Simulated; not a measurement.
# Mo2O2I2, a composed functional: a self-consistent calculation at fixed positions

Program: an electronic-structure code (development build), plane waves with its own PAW datasets. The cell is a known structure type with other elements put in, at an estimated volume. It was generated, and needn't be a real material.

## Input

Lengths are in Å, energies in eV and positions fractional. Keys for the starting density, mixing and convergence are left out.

```yaml
crystal:
  lattice:
    - [3.743212, 0.0, 0.0]
    - [0.0, 3.743212, 0.0]
    - [0.0, 0.0, 8.575101]
  atoms:
    - { symbol: Mo, position: [0.0, 0.5, 0.132] }
    - { symbol: Mo, position: [0.5, 0.0, 0.868] }
    - { symbol: O, position: [0.0, 0.0, 0.0] }
    - { symbol: O, position: [0.5, 0.5, 0.0] }
    - { symbol: I, position: [0.0, 0.5, 0.668] }
    - { symbol: I, position: [0.5, 0.0, 0.332] }
kpoints:
  mp_grid: { grid: [5, 5, 2], shift: [0.0, 0.0, 0.0] }
magnetization:
  spin_polarized: false
scf:
  occupations: { method: methfessel_paxton, width: 0.0156 }
  lower_state_search: "off"
hamiltonian:
  pseudopotentials: { kind: paw }
  xc: { exchange: { b88: 0.37, rpbe: 0.63 }, correlation: lda }
basis:
  ecutwfc: 420
```

## Result

- Free energy: -26351.3966 eV per cell, -4391.8994 eV per atom (its zero depends on the PAW datasets)
- Energy extrapolated to zero smearing: -26351.3964 eV per cell
- Valence electrons: 74
- k-points at the start of the run: 12
- Spin: not polarised

Electrons near each atom are the smooth valence density's integral over a sphere (radii in Å: Mo 1.40, O 0.95, I 1.40). The spheres may overlap, only waves up to 11 Å⁻¹ are summed, and the values aren't ionic charges.

| Atom | Electrons |
|---|---|
| Mo 1 | 12.40 |
| Mo 2 | 12.40 |
| O 3 | 5.70 |
| O 4 | 5.70 |
| I 5 | 15.14 |
| I 6 | 15.14 |

Long-wave Fourier components of the smooth valence density, as its integral over the cell times exp(-iG·r), in electrons:

| h k l | d, Å | Re | Im |
|---|---|---|---|
| 0 0 1 | 8.575 | 13.3 | 0.00 |
| 0 0 2 | 4.288 | -4.58 | 0.00 |
| 0 1 1 | 3.431 | 0.00 | -6.80 |
| 0 1 -1 | 3.431 | 0.00 | 6.80 |
| 1 0 1 | 3.431 | 0.00 | 6.80 |
| 1 0 -1 | 3.431 | 0.00 | -6.80 |
| 0 0 3 | 2.858 | 16.7 | 0.00 |
| 0 1 2 | 2.820 | 0.00 | 30.7 |
| 0 1 -2 | 2.820 | 0.00 | -30.7 |
| 1 0 2 | 2.820 | 0.00 | -30.7 |
| 1 0 -2 | 2.820 | 0.00 | 30.7 |
| 1 1 0 | 2.647 | -23.5 | 0.00 |
| 1 -1 0 | 2.647 | -23.5 | 0.00 |
| 1 1 1 | 2.529 | 7.73 | 0.00 |

This state isn't known to be the ground state.
